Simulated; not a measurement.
# Cu4C4O12, PBE +U: a self-consistent calculation at fixed positions

Program: an electronic-structure code (development build), plane waves with its own PAW datasets. The cell matches entry 9000104 of the Crystallography Open Database, at 0.974 times its volume per atom.

## Input

Lengths are in Å, energies in eV and positions fractional. Keys for the starting density, mixing and convergence are left out.

```yaml
crystal:
  lattice:
    - [2.37661951, -1.37213602, 10.22798721]
    - [-2.37661951, 1.37214593, 5.11399361]
    - [2.37661951, 4.11642789, 0.0]
  atoms:
    - { symbol: Cu, position: [0.0, 0.0, 0.0], spin: 1.0 }
    - { symbol: Cu, position: [0.5, 0.0, 0.5], spin: 1.0 }
    - { symbol: Cu, position: [0.0, 0.5, 0.5], spin: 1.0 }
    - { symbol: Cu, position: [0.5, 0.5, 0.0], spin: -1.0 }
    - { symbol: C, position: [0.25, 0.25, 0.0] }
    - { symbol: C, position: [0.75, 0.25, 0.5] }
    - { symbol: C, position: [0.25, 0.75, 0.5] }
    - { symbol: C, position: [0.75, 0.75, 0.0] }
    - { symbol: O, position: [0.38405, 0.9819, 0.13405] }
    - { symbol: O, position: [0.88405, 0.9819, 0.63405] }
    - { symbol: O, position: [0.11595, 0.5181, 0.13405] }
    - { symbol: O, position: [0.61595, 0.5181, 0.63405] }
    - { symbol: O, position: [0.25, 0.25, 0.7319] }
    - { symbol: O, position: [0.75, 0.25, 0.2319] }
    - { symbol: O, position: [0.11595, 0.0181, 0.36595] }
    - { symbol: O, position: [0.61595, 0.0181, 0.86595] }
    - { symbol: O, position: [0.38405, 0.4819, 0.36595] }
    - { symbol: O, position: [0.88405, 0.4819, 0.86595] }
    - { symbol: O, position: [0.25, 0.75, 0.7681] }
    - { symbol: O, position: [0.75, 0.75, 0.2681] }
kpoints:
  mp_grid: { grid: [3, 5, 4], shift: [0.5, 0.0, 0.0] }
magnetization:
  spin_polarized: true
scf:
  occupations: { method: gaussian, width: 0.1045 }
hamiltonian:
  pseudopotentials: { kind: paw }
  xc: pbe
  hubbard:
    projectors: all-electron-ortho-atomic
    sites: [{ species: Cu, l: d, u_eff: 5.0 }]
basis:
  ecutwfc: 420
```

## Result

- Free energy: -34299.5968 eV per cell, -1714.9798 eV per atom (its zero depends on the PAW datasets)
- Energy extrapolated to zero smearing: -34299.5967 eV per cell
- Valence electrons: 164
- k-points at the start of the run: 31
- Spin: collinear
- Total spin moment of the cell: about 2.0 μB

Electrons near each atom are the smooth valence density's integral over a sphere (radii in Å: Cu 1.40, C 1.06, O 0.95). The spheres may overlap, only waves up to 11 Å⁻¹ are summed, and the values aren't ionic charges. The spin moments are the program's own, from other spheres that don't overlap.

| Atom | Electrons | Spin moment, μB |
|---|---|---|
| Cu 1 | 18.26 | 0.65 |
| Cu 2 | 18.25 | 0.65 |
| Cu 3 | 18.26 | 0.65 |
| Cu 4 | 18.25 | -0.64 |
| C 5 | 6.10 | 0.00 |
| C 6 | 6.10 | 0.00 |
| C 7 | 6.10 | 0.00 |
| C 8 | 6.10 | 0.00 |
| O 9 | 5.95 | -0.03 |
| O 10 | 5.95 | 0.06 |
| O 11 | 5.95 | 0.04 |
| O 12 | 5.95 | 0.06 |
| O 13 | 5.95 | 0.06 |
| O 14 | 5.95 | 0.03 |
| O 15 | 5.95 | 0.06 |
| O 16 | 5.95 | -0.03 |
| O 17 | 5.95 | 0.06 |
| O 18 | 5.95 | 0.04 |
| O 19 | 5.95 | 0.03 |
| O 20 | 5.95 | 0.06 |

Long-wave Fourier components of the smooth valence density, as the integral over the cell of the density times exp(-iG·r), in electrons:

| h k l | d, Å | Re | Im |
|---|---|---|---|
| 1 0 -1 | 3.976 | -0.02 | 0.00 |
| 1 0 1 | 3.976 | 0.02 | 0.00 |
| 1 1 1 | 3.627 | 37.2 | 0.00 |
| 1 1 -1 | 3.627 | 37.2 | 0.00 |
| 2 0 0 | 3.627 | 37.2 | 0.00 |
| 2 1 -1 | 3.482 | 0.04 | 0.00 |
| 0 1 1 | 3.050 | -0.03 | 0.00 |
| 0 1 -1 | 3.050 | -0.05 | 0.00 |
| 3 2 0 | 2.875 | -0.06 | 0.00 |
| 2 2 0 | 2.806 | 76.4 | 0.00 |
| 3 1 1 | 2.806 | 76.4 | 0.00 |
| 3 1 -1 | 2.806 | 76.4 | 0.00 |
| 4 2 0 | 2.557 | -0.79 | 0.00 |
| 3 2 1 | 2.460 | 0.02 | 0.00 |

This state isn't known to be the ground state.
